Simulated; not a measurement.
# Cu2Li2S4, r2SCAN: a self-consistent calculation at fixed positions

Program: an electronic-structure code (development build), plane waves with its own PAW datasets. The cell is a known structure type with other elements put in, at an estimated volume. It was generated, and needn't be a real material.

## Input

Lengths are in Å, energies in eV and positions fractional. Keys for the starting density, mixing and convergence are left out.

```yaml
crystal:
  lattice:
    - [0.0, 3.85546476, 6.60279497]
    - [-1.6694674, 2.89160085, 0.0]
    - [3.3389348, 1.92773695, -6.60279497]
  atoms:
    - { symbol: Cu, position: [0.0, 0.0, 0.0], spin: 1.0 }
    - { symbol: Cu, position: [0.5, 0.0, 0.5], spin: -1.0 }
    - { symbol: Li, position: [0.0, 0.0, 0.5] }
    - { symbol: Li, position: [0.5, 0.0, 0.0] }
    - { symbol: S, position: [0.048, 0.452, 0.226] }
    - { symbol: S, position: [0.548, 0.452, 0.726] }
    - { symbol: S, position: [0.452, 0.548, 0.274] }
    - { symbol: S, position: [0.952, 0.548, 0.774] }
kpoints:
  mp_grid: { grid: [4, 6, 3], shift: [0.5, 0.0, 0.5] }
magnetization:
  spin_polarized: true
scf:
  occupations: { method: methfessel_paxton, width: 0.0149 }
hamiltonian:
  pseudopotentials: { kind: paw }
  xc: r2scan
basis:
  ecutwfc: 500
```

## Result

- Free energy: -17298.6369 eV per cell, -2162.3296 eV per atom (its zero depends on the PAW datasets)
- Energy extrapolated to zero smearing: -17298.6370 eV per cell
- Valence electrons: 68
- k-points at the start of the run: 36
- Spin: collinear, with every site's spin moment under 0.01 μB

Electrons near each atom are the smooth valence density's integral over a sphere (radii in Å: Cu 1.40, Li 1.40, S 1.32). The spheres may overlap, only waves up to 11 Å⁻¹ are summed, and the values aren't ionic charges.

| Atom | Electrons |
|---|---|
| Cu 1 | 19.30 |
| Cu 2 | 19.30 |
| Li 3 | 2.42 |
| Li 4 | 2.42 |
| S 5 | 5.42 |
| S 6 | 5.42 |
| S 7 | 5.42 |
| S 8 | 5.42 |

Long-wave Fourier components of the smooth valence density, as its integral over the cell times exp(-iG·r), in electrons:

| h k l | d, Å | Re | Im |
|---|---|---|---|
| 1 0 -1 | 6.603 | 39.4 | 0.00 |
| 2 0 -2 | 3.301 | 26.3 | 0.00 |
| 1 0 1 | 2.861 | 23.4 | 0.00 |
| 1 1 -1 | 2.861 | 23.4 | 0.00 |
| 1 1 1 | 2.861 | 23.4 | 0.00 |
| 0 0 2 | 2.776 | 22.7 | 0.00 |
| 0 1 0 | 2.776 | 22.8 | 0.00 |
| 2 1 0 | 2.776 | 22.8 | 0.00 |
| 2 1 -2 | 2.497 | 35.6 | 0.00 |
| 0 1 2 | 2.497 | 35.6 | 0.00 |
| 2 0 0 | 2.497 | 35.6 | 0.00 |
| 1 0 -3 | 2.336 | 18.2 | 0.00 |
| 3 1 -1 | 2.336 | 18.2 | 0.00 |
| 1 -1 -1 | 2.336 | 18.2 | 0.00 |

This state isn't known to be the ground state.
